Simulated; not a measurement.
# O2Fe2Cs2, PBE +U: a self-consistent calculation at fixed positions

Program: an electronic-structure code (development build), plane waves with its own PAW datasets. The cell is a known structure type with other elements put in, then strained and with its atoms displaced. It was generated, and needn't be a real material.

## Input

Lengths are in Å, energies in eV and positions fractional. Keys for the starting density, mixing and convergence are left out.

```yaml
crystal:
  lattice:
    - [5.917539, 0.07641, 0.061139]
    - [2.892462, -4.793801, 0.098344]
    - [-0.052713, 0.067338, -5.058881]
  atoms:
    - { symbol: O, position: [0.871544, 0.246585, 0.760532] }
    - { symbol: O, position: [0.120527, 0.743587, 0.247263] }
    - { symbol: Fe, position: [0.004453, 0.993387, 0.992109] }
    - { symbol: Fe, position: [0.992654, 0.005493, 0.503951] }
    - { symbol: Cs, position: [0.325528, 0.344889, 0.744738] }
    - { symbol: Cs, position: [0.662094, 0.666566, 0.246676] }
kpoints:
  mp_grid: { grid: [4, 4, 4], shift: [0.5, 0.0, 0.5] }
magnetization:
  spin_polarized: true
scf:
  occupations: { method: fermi_dirac, width: 0.1239 }
hamiltonian:
  pseudopotentials: { kind: paw }
  xc: pbe
  hubbard:
    projectors: all-electron-ortho-atomic
    sites: [{ species: Fe, l: d, u: 5.88, j: 0.72 }]
basis:
  ecutwfc: 420
```

## Result

- Free energy: -21433.5492 eV per cell, -3572.2582 eV per atom (its zero depends on the PAW datasets)
- Energy extrapolated to zero smearing: -21433.5485 eV per cell
- Valence electrons: 62
- k-points at the start of the run: 32
- Spin: collinear
- Total spin moment of the cell: about 0.0 μB

Electrons near each atom are the smooth valence density's integral over a sphere (radii in Å: O 0.95, Fe 1.40, Cs 1.40). The spheres may overlap, only waves up to 11 Å⁻¹ are summed, and the values aren't ionic charges. The spin moments are the program's own, from other spheres that don't overlap.

| Atom | Electrons | Spin moment, μB |
|---|---|---|
| O 1 | 5.84 | 0.00 |
| O 2 | 5.76 | 0.00 |
| Fe 3 | 16.55 | -2.36 |
| Fe 4 | 16.55 | 2.36 |
| Cs 5 | 6.71 | 0.00 |
| Cs 6 | 6.71 | 0.00 |

Long-wave Fourier components of the smooth valence density, as its integral over the cell times exp(-iG·r), in electrons:

| h k l | d, Å | Re | Im |
|---|---|---|---|
| 1 0 0 | 5.106 | 30.2 | 0.21 |
| 0 0 1 | 5.057 | 0.37 | 1.01 |
| 1 1 0 | 4.984 | 30.1 | 0.78 |
| 0 1 0 | 4.829 | 21.4 | 0.32 |
| 1 1 -1 | 3.608 | 0.44 | -1.64 |
| 1 0 -1 | 3.600 | 0.18 | -1.57 |
| 1 0 1 | 3.586 | 0.42 | 0.47 |
| 0 1 -1 | 3.542 | -16.6 | -0.12 |
| 1 1 1 | 3.494 | 0.40 | 0.96 |
| 0 1 1 | 3.445 | 16.2 | 1.86 |
| 2 1 0 | 2.958 | 37.1 | 1.45 |
| 1 -1 0 | 2.861 | 21.2 | 0.56 |
| 1 2 0 | 2.796 | 20.7 | -0.35 |
| 2 1 -1 | 2.577 | 0.11 | -1.50 |

This state isn't known to be the ground state.
